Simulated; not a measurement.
# Co2Dy2Si4, r2SCAN +U: a self-consistent calculation at fixed positions

Program: an electronic-structure code (development build), plane waves with its own PAW datasets. The cell is strained, with displaced atoms. It was generated, and needn't be a real material.

## Input

Lengths are in Å, energies in eV and positions fractional. Keys for the starting density, mixing and convergence are left out.

```yaml
crystal:
  lattice:
    - [4.000463, -0.002335, 0.001351]
    - [2.004982, -8.186887, 0.017062]
    - [-0.001335, 0.007962, -3.967622]
  atoms:
    - { symbol: Co, position: [0.670735, 0.670528, 0.253601] }
    - { symbol: Co, position: [0.321729, 0.313384, 0.748793] }
    - { symbol: Dy, position: [0.063105, 0.791256, 0.730337] }
    - { symbol: Dy, position: [0.953724, 0.17807, 0.258516] }
    - { symbol: Si, position: [0.463008, 0.050205, 0.751407] }
    - { symbol: Si, position: [0.566452, 0.974451, 0.284249] }
    - { symbol: Si, position: [0.264585, 0.506011, 0.256655] }
    - { symbol: Si, position: [0.772735, 0.503009, 0.76102] }
kpoints:
  mp_grid: { grid: [5, 3, 5], shift: [0.0, 0.0, 0.5] }
magnetization:
  spin_polarized: false
scf:
  occupations: { method: fermi_dirac, width: 0.0341 }
hamiltonian:
  pseudopotentials: { kind: paw }
  xc: r2scan
  hubbard:
    projectors: all-electron-ortho-atomic
    sites:
      - { species: Co, l: d, u_eff: 2.85 }
      - { species: Dy, l: f, u_eff: 5.13 }
basis:
  ecutwfc: 500
```

## Result

- Free energy: -34039.9520 eV per cell, -4254.9940 eV per atom (its zero depends on the PAW datasets)
- Energy extrapolated to zero smearing: -34039.9373 eV per cell
- Valence electrons: 90
- k-points at the start of the run: 38
- Spin: not polarised

Electrons near each atom are the smooth valence density's integral over a sphere (radii in Å: Co 1.39, Dy 1.40, Si 1.40). The spheres may overlap, only waves up to 11 Å⁻¹ are summed, and the values aren't ionic charges.

| Atom | Electrons |
|---|---|
| Co 1 | 17.00 |
| Co 2 | 17.01 |
| Dy 3 | 18.01 |
| Dy 4 | 18.08 |
| Si 5 | 4.28 |
| Si 6 | 4.17 |
| Si 7 | 3.38 |
| Si 8 | 3.40 |

Eigenvalues of the Hubbard occupation matrices (for one spin):

- Co 1 3d: 0.71 0.76 0.84 0.85 0.89
- Co 2 3d: 0.71 0.79 0.82 0.83 0.90
- Dy 3 4f: 0.00 0.00 0.85 0.99 0.99 1.00 1.00
- Dy 4 4f: 0.01 0.01 0.80 0.99 0.99 1.00 1.00

Long-wave Fourier components of the smooth valence density, as its integral over the cell times exp(-iG·r), in electrons:

| h k l | d, Å | Re | Im |
|---|---|---|---|
| 0 1 0 | 8.186 | -1.41 | 0.20 |
| 0 2 0 | 4.093 | -32.9 | -7.12 |
| 0 0 1 | 3.968 | -3.50 | -0.05 |
| 1 1 0 | 3.887 | -1.93 | 0.27 |
| 1 0 0 | 3.885 | 11.4 | -1.47 |
| 0 1 -1 | 3.576 | -0.28 | 0.10 |
| 0 1 1 | 3.565 | -1.76 | -2.61 |
| 1 2 0 | 3.228 | 9.94 | 2.15 |
| 1 -1 0 | 3.225 | 24.3 | -0.76 |
| 0 2 -1 | 2.854 | 35.8 | 4.98 |
| 0 2 1 | 2.843 | -32.3 | -5.24 |
| 1 1 -1 | 2.779 | 34.9 | 1.88 |
| 1 0 1 | 2.776 | 27.0 | 0.42 |
| 1 0 -1 | 2.776 | -30.1 | 0.02 |

A later search on this cell and these settings reached a state 1.0 meV per atom lower, so the state above isn't the ground state.
